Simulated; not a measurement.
# Br4S4, r2SCAN: a self-consistent calculation at fixed positions

Program: an electronic-structure code (development build), plane waves with its own PAW datasets. The cell is strained, with displaced atoms. It was generated, and needn't be a real material.

## Input

Lengths are in Å, energies in eV and positions fractional. Keys for the starting density, mixing and convergence are left out.

```yaml
crystal:
  lattice:
    - [-13.764921, -0.16426, 0.095232]
    - [-0.05984, -3.390586, 2.632951]
    - [0.022813, 3.355295, 2.587278]
  atoms:
    - { symbol: Br, position: [0.842518, 0.947125, 0.066264] }
    - { symbol: Br, position: [0.164545, 0.052526, 0.937916] }
    - { symbol: Br, position: [0.656938, 0.434448, 0.560684] }
    - { symbol: Br, position: [0.337647, 0.552451, 0.441292] }
    - { symbol: S, position: [0.959454, 0.188871, 0.406418] }
    - { symbol: S, position: [0.045986, 0.420266, 0.179437] }
    - { symbol: S, position: [0.550155, 0.7044, 0.90401] }
    - { symbol: S, position: [0.452055, 0.914065, 0.68213] }
kpoints:
  mp_grid: { grid: [2, 4, 5], shift: [0.5, 0.0, 0.0] }
magnetization:
  spin_polarized: false
scf:
  occupations: { method: cold, width: 0.0208 }
  lower_state_search: "off"
hamiltonian:
  pseudopotentials: { kind: paw }
  xc: r2scan
basis:
  ecutwfc: 500
```

## Result

- Free energy: -14794.9972 eV per cell, -1849.3747 eV per atom (its zero depends on the PAW datasets)
- Energy extrapolated to zero smearing: -14794.9972 eV per cell
- Valence electrons: 52
- k-points at the start of the run: 20
- Spin: not polarised

Electrons near each atom are the smooth valence density's integral over a sphere (radii in Å: Br 1.40, S 1.32). The spheres may overlap, only waves up to 11 Å⁻¹ are summed, and the values aren't ionic charges.

| Atom | Electrons |
|---|---|
| Br 1 | 6.07 |
| Br 2 | 6.02 |
| Br 3 | 6.12 |
| Br 4 | 6.03 |
| S 5 | 5.43 |
| S 6 | 5.39 |
| S 7 | 5.52 |
| S 8 | 5.42 |

Long-wave Fourier components of the smooth valence density, as its integral over the cell times exp(-iG·r), in electrons:

| h k l | d, Å | Re | Im |
|---|---|---|---|
| 1 0 0 | 13.761 | 0.01 | -0.41 |
| 2 0 0 | 6.880 | 6.72 | -0.33 |
| 3 0 0 | 4.587 | 0.61 | 0.92 |
| 0 1 0 | 4.154 | 0.39 | -0.08 |
| 0 0 1 | 4.101 | -0.07 | 0.02 |
| 1 1 0 | 4.006 | 4.69 | -9.59 |
| 1 -1 0 | 3.949 | 4.47 | 9.59 |
| 1 0 -1 | 3.935 | 5.15 | 10.2 |
| 1 0 1 | 3.926 | 5.35 | -9.95 |
| 2 1 0 | 3.598 | -2.99 | 4.26 |
| 2 0 -1 | 3.529 | -3.85 | -3.80 |
| 2 0 1 | 3.517 | 3.46 | -4.00 |
| 2 -1 0 | 3.517 | 3.08 | 3.93 |
| 4 0 0 | 3.440 | -3.96 | -0.19 |

This state isn't known to be the ground state.
